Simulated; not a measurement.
# Y2Ag2In4, r2SCAN: a self-consistent calculation at fixed positions

Program: an electronic-structure code (development build), plane waves with its own PAW datasets. The cell is a known structure type with other elements put in, then strained and with its atoms displaced. It was generated, and needn't be a real material.

## Input

Lengths are in Å, energies in eV and positions fractional. Keys for the starting density, mixing and convergence are left out.

```yaml
crystal:
  lattice:
    - [4.076788, 0.008345, 0.018837]
    - [-2.031167, 3.477039, 0.012044]
    - [0.066628, 0.087659, 14.123714]
  atoms:
    - { symbol: "Y", position: [0.004875, 0.011805, 0.999301] }
    - { symbol: "Y", position: [0.001769, 0.987044, 0.500449] }
    - { symbol: Ag, position: [0.325072, 0.677789, 0.249323] }
    - { symbol: Ag, position: [0.666957, 0.332009, 0.743447] }
    - { symbol: In, position: [0.338829, 0.677422, 0.084676] }
    - { symbol: In, position: [0.659355, 0.346736, 0.586609] }
    - { symbol: In, position: [0.346351, 0.644396, 0.421544] }
    - { symbol: In, position: [0.665826, 0.305675, 0.917331] }
kpoints:
  mp_grid: { grid: [5, 5, 2], shift: [0.5, 0.0, 0.0] }
magnetization:
  spin_polarized: false
scf:
  occupations: { method: fermi_dirac }
  lower_state_search: "off"
hamiltonian:
  pseudopotentials: { kind: paw }
  xc: r2scan
basis:
  ecutwfc: 500
```

## Result

- Free energy: -45362.4314 eV per cell, -5670.3039 eV per atom (its zero depends on the PAW datasets)
- Energy extrapolated to zero smearing: -45362.3400 eV per cell
- Valence electrons: 112
- k-points at the start of the run: 26
- Spin: not polarised

Electrons near each atom are the smooth valence density's integral over a sphere (radii in Å: Y 1.40, Ag 1.40, In 1.40). The spheres may overlap, only waves up to 11 Å⁻¹ are summed, and the values aren't ionic charges.

| Atom | Electrons |
|---|---|
| Y 1 | 9.54 |
| Y 2 | 9.57 |
| Ag 3 | 18.20 |
| Ag 4 | 18.29 |
| In 5 | 11.97 |
| In 6 | 12.09 |
| In 7 | 11.96 |
| In 8 | 11.93 |

Long-wave Fourier components of the smooth valence density, as its integral over the cell times exp(-iG·r), in electrons:

| h k l | d, Å | Re | Im |
|---|---|---|---|
| 0 0 1 | 14.122 | -0.77 | 0.48 |
| 0 0 2 | 7.061 | 7.05 | -2.31 |
| 0 0 3 | 4.707 | 1.32 | 0.32 |
| 0 0 4 | 3.531 | 23.8 | 3.68 |
| 1 0 0 | 3.524 | -19.4 | -0.30 |
| 1 -1 0 | 3.512 | -19.0 | -0.22 |
| 0 1 0 | 3.481 | -17.6 | -0.20 |
| 1 0 1 | 3.431 | -37.5 | -0.97 |
| 1 -1 1 | 3.409 | 34.0 | 1.91 |
| 1 0 -1 | 3.408 | 39.0 | 0.00 |
| 1 -1 -1 | 3.406 | -40.6 | 1.05 |
| 0 1 1 | 3.390 | 41.7 | -0.95 |
| 0 1 -1 | 3.370 | -35.1 | -0.39 |
| 1 0 2 | 3.171 | 15.5 | 0.69 |

This state isn't known to be the ground state.
